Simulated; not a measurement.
# Ba4Sb4Zn2, a composed functional: a self-consistent calculation at fixed positions

Program: an electronic-structure code (development build), plane waves with its own PAW datasets. The cell matches entry 4315626 of the Crystallography Open Database, at 1.034 times its volume per atom.

## Input

Lengths are in Å, energies in eV and positions fractional. Keys for the starting density, mixing and convergence are left out.

```yaml
crystal:
  lattice:
    - [0.0, 0.0, 7.036547]
    - [7.144526, -3.635655, 3.518274]
    - [7.144526, 3.635655, -3.518274]
  atoms:
    - { symbol: Ba, position: [0.29777, 0.06494, 0.66048] }
    - { symbol: Ba, position: [0.70223, 0.93506, 0.33952] }
    - { symbol: Ba, position: [0.20223, 0.66048, 0.06494] }
    - { symbol: Ba, position: [0.79777, 0.33952, 0.93506] }
    - { symbol: Sb, position: [0.29336, 0.81765, 0.40437] }
    - { symbol: Sb, position: [0.70664, 0.18235, 0.59563] }
    - { symbol: Sb, position: [0.20664, 0.40437, 0.81765] }
    - { symbol: Sb, position: [0.79336, 0.59563, 0.18235] }
    - { symbol: Zn, position: [0.25, 0.5, 0.5] }
    - { symbol: Zn, position: [0.75, 0.5, 0.5] }
kpoints:
  mp_grid: { grid: [2, 2, 2], shift: [0, 0, 0] }
magnetization:
  spin_polarized: false
scf:
  occupations: { method: fermi_dirac, width: 0.0379 }
hamiltonian:
  pseudopotentials: { kind: paw }
  xc:
    exchange: pbe
    correlation: pbe
    exx: { coeff: 0.291, omega: 0.116 }
basis:
  ecutwfc: 420
```

## Result

The hybrid ran on the mesh above. Its free energy and density were then corrected to a 4×3×3 mesh, by adding the change that a PBE run showed between the two meshes.

- Free energy: -56426.9415 eV per cell, -5642.6941 eV per atom (its zero depends on the PAW datasets)
- Valence electrons: 124
- k-points at the start of the run: 5
- Spin: not polarised

Electrons near each atom are the smooth valence density's integral over a sphere (radii in Å: Ba 1.40, Sb 1.40, Zn 1.40). The spheres may overlap, only waves up to 11 Å⁻¹ are summed, and the values aren't ionic charges.

| Atom | Electrons |
|---|---|
| Ba 1 | 7.32 |
| Ba 2 | 7.32 |
| Ba 3 | 7.32 |
| Ba 4 | 7.32 |
| Sb 5 | 13.17 |
| Sb 6 | 13.17 |
| Sb 7 | 13.17 |
| Sb 8 | 13.17 |
| Zn 9 | 11.13 |
| Zn 10 | 11.13 |

Long-wave Fourier components of the smooth valence density, as its integral over the cell times exp(-iG·r), in electrons:

| h k l | d, Å | Re | Im |
|---|---|---|---|
| 0 1 1 | 7.144 | 26.9 | 0.00 |
| 0 0 1 | 6.481 | -27.0 | 0.00 |
| 0 1 0 | 6.481 | -27.0 | 0.00 |
| 1 0 -2 | 4.127 | -22.3 | 0.00 |
| 1 2 0 | 4.127 | 22.3 | 0.00 |
| 1 -1 -1 | 4.127 | 22.3 | 0.00 |
| 1 1 1 | 4.127 | -22.3 | 0.00 |
| 0 1 2 | 3.984 | -18.2 | 0.00 |
| 0 2 1 | 3.984 | -18.2 | 0.00 |
| 0 1 -1 | 3.636 | -32.1 | 0.00 |
| 0 2 2 | 3.572 | -37.0 | 0.00 |
| 2 1 -1 | 3.518 | 39.9 | 0.00 |
| 0 0 2 | 3.240 | 13.7 | 0.00 |
| 0 2 0 | 3.240 | 13.7 | 0.00 |

This state isn't known to be the ground state.
